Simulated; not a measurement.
# Ir4RuNd, PBE: a self-consistent calculation at fixed positions

Program: an electronic-structure code (development build), plane waves with its own PAW datasets. The cell is a crystal's, with a point defect. It was generated, and needn't be a real material.

## Input

Lengths are in Å, energies in eV and positions fractional. Keys for the starting density, mixing and convergence are left out.

```yaml
crystal:
  lattice:
    - [5.172394, -0.002558, 0.000124]
    - [-2.588412, 4.4963, 0.010051]
    - [0.000101, 0.009502, 4.215357]
  atoms:
    - { symbol: Ir, position: [0.488869, 0.99173, 0.520723] }
    - { symbol: Ir, position: [0.503105, 0.501086, 0.48191] }
    - { symbol: Ir, position: [0.014839, 0.483229, 0.495701] }
    - { symbol: Ru, position: [0.330347, 0.66506, 0.999203] }
    - { symbol: Ir, position: [0.663974, 0.324808, 0.995269] }
    - { symbol: Nd, position: [0.003116, 4.5e-05, 0.018931] }
kpoints:
  mp_grid: { grid: [4, 4, 4], shift: [0.5, 0.0, 0.5] }
magnetization:
  spin_polarized: false
scf:
  occupations: { method: fermi_dirac }
  lower_state_search: "off"
hamiltonian:
  pseudopotentials: { kind: paw }
  xc: pbe
basis:
  ecutwfc: 420
```

## Result

- Free energy: -60950.4302 eV per cell, -10158.4050 eV per atom (its zero depends on the PAW datasets)
- Energy extrapolated to zero smearing: -60950.1594 eV per cell
- Valence electrons: 98
- k-points at the start of the run: 32
- Spin: not polarised

Electrons near each atom are the smooth valence density's integral over a sphere (radii in Å: Ir 1.40, Ru 1.40, Nd 1.40). The spheres may overlap, only waves up to 11 Å⁻¹ are summed, and the values aren't ionic charges.

| Atom | Electrons |
|---|---|
| Ir 1 | 16.40 |
| Ir 2 | 16.39 |
| Ir 3 | 16.40 |
| Ru 4 | 15.57 |
| Ir 5 | 16.31 |
| Nd 6 | 11.63 |

Long-wave Fourier components of the smooth valence density, as its integral over the cell times exp(-iG·r), in electrons:

| h k l | d, Å | Re | Im |
|---|---|---|---|
| 0 1 0 | 4.495 | -15.9 | -1.54 |
| 1 -1 0 | 4.485 | -16.7 | 1.69 |
| 1 0 0 | 4.481 | -16.4 | -1.79 |
| 0 0 1 | 4.215 | -3.95 | -0.80 |
| 0 1 1 | 3.082 | 7.33 | 1.67 |
| 1 -1 -1 | 3.075 | 5.91 | 1.25 |
| 1 0 1 | 3.074 | 6.53 | 0.00 |
| 1 -1 1 | 3.068 | 6.42 | -5.15 |
| 0 1 -1 | 3.068 | 7.01 | -1.91 |
| 1 0 -1 | 3.067 | 6.80 | 2.84 |
| 1 -2 0 | 2.594 | 13.0 | -3.05 |
| 1 1 0 | 2.592 | 13.4 | -0.60 |
| 2 -1 0 | 2.586 | 13.6 | 3.31 |
| 0 2 0 | 2.248 | 17.1 | 1.56 |

This state isn't known to be the ground state.
